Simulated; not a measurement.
# Pd4La2Al6, a composed functional: a self-consistent calculation at fixed positions

Program: an electronic-structure code (development build), plane waves with its own PAW datasets. The cell is strained, with displaced atoms. It was generated, and needn't be a real material.

## Input

Lengths are in Å, energies in eV and positions fractional. Keys for the starting density, mixing and convergence are left out.

```yaml
crystal:
  lattice:
    - [5.611343, 0.123827, -0.073202]
    - [-2.698435, 4.82678, 0.024131]
    - [-0.112343, -0.022098, 8.637838]
  atoms:
    - { symbol: Pd, position: [0.310096, 0.652148, 0.000808] }
    - { symbol: Pd, position: [0.327722, 0.668275, 0.50315] }
    - { symbol: Pd, position: [0.668716, 0.358361, 0.994112] }
    - { symbol: Pd, position: [0.668034, 0.34185, 0.516788] }
    - { symbol: La, position: [0.002098, 0.998853, 0.994089] }
    - { symbol: La, position: [0.002084, 0.002035, 0.495778] }
    - { symbol: Al, position: [0.499183, 0.989702, 0.253808] }
    - { symbol: Al, position: [0.505413, 0.999444, 0.755488] }
    - { symbol: Al, position: [0.514366, 0.508265, 0.249414] }
    - { symbol: Al, position: [0.497203, 0.490235, 0.751086] }
    - { symbol: Al, position: [0.025502, 0.51164, 0.261222] }
    - { symbol: Al, position: [0.987842, 0.480864, 0.749861] }
kpoints:
  mp_grid: { grid: [4, 4, 2], shift: [0.0, 0.0, 0.5] }
magnetization:
  spin_polarized: false
scf:
  occupations: { method: cold, width: 0.0114 }
  lower_state_search: "off"
hamiltonian:
  pseudopotentials: { kind: paw }
  xc:
    exchange: { pbe: { weight: 1.0, kappa: 1.075, mu: 0.2438 } }
    correlation: pbe
basis:
  ecutwfc: 420
```

## Result

- Free energy: -43808.7414 eV per cell, -3650.7285 eV per atom (its zero depends on the PAW datasets)
- Energy extrapolated to zero smearing: -43808.7415 eV per cell
- Valence electrons: 112
- k-points at the start of the run: 16
- Spin: not polarised

Electrons near each atom are the smooth valence density's integral over a sphere (radii in Å: Pd 1.40, La 1.40, Al 1.40). The spheres may overlap, only waves up to 11 Å⁻¹ are summed, and the values aren't ionic charges.

| Atom | Electrons |
|---|---|
| Pd 1 | 17.36 |
| Pd 2 | 17.38 |
| Pd 3 | 17.36 |
| Pd 4 | 17.38 |
| La 5 | 8.18 |
| La 6 | 8.18 |
| Al 7 | 2.07 |
| Al 8 | 2.12 |
| Al 9 | 2.12 |
| Al 10 | 2.23 |
| Al 11 | 2.12 |
| Al 12 | 2.18 |

Long-wave Fourier components of the smooth valence density, as the integral over the cell of the density times exp(-iG·r), in electrons:

| h k l | d, Å | Re | Im |
|---|---|---|---|
| 0 0 1 | 8.636 | -0.04 | 2.77 |
| 1 0 0 | 4.957 | -16.5 | -1.22 |
| 0 1 0 | 4.885 | -22.9 | 1.08 |
| 1 -1 0 | 4.773 | -17.9 | -1.94 |
| 1 0 -1 | 4.346 | 3.21 | 0.49 |
| 0 0 2 | 4.318 | 62.2 | -1.49 |
| 0 1 -1 | 4.260 | -4.42 | 1.37 |
| 1 0 1 | 4.253 | -0.52 | -1.62 |
| 0 1 1 | 4.244 | -0.35 | -1.04 |
| 1 -1 -1 | 4.213 | -0.52 | 0.10 |
| 1 -1 1 | 4.142 | 2.97 | -1.82 |
| 1 0 -2 | 3.297 | -12.9 | -3.02 |
| 0 1 -2 | 3.242 | -16.3 | -0.57 |
| 1 -1 -2 | 3.234 | -12.3 | -3.24 |

This state isn't known to be the ground state.
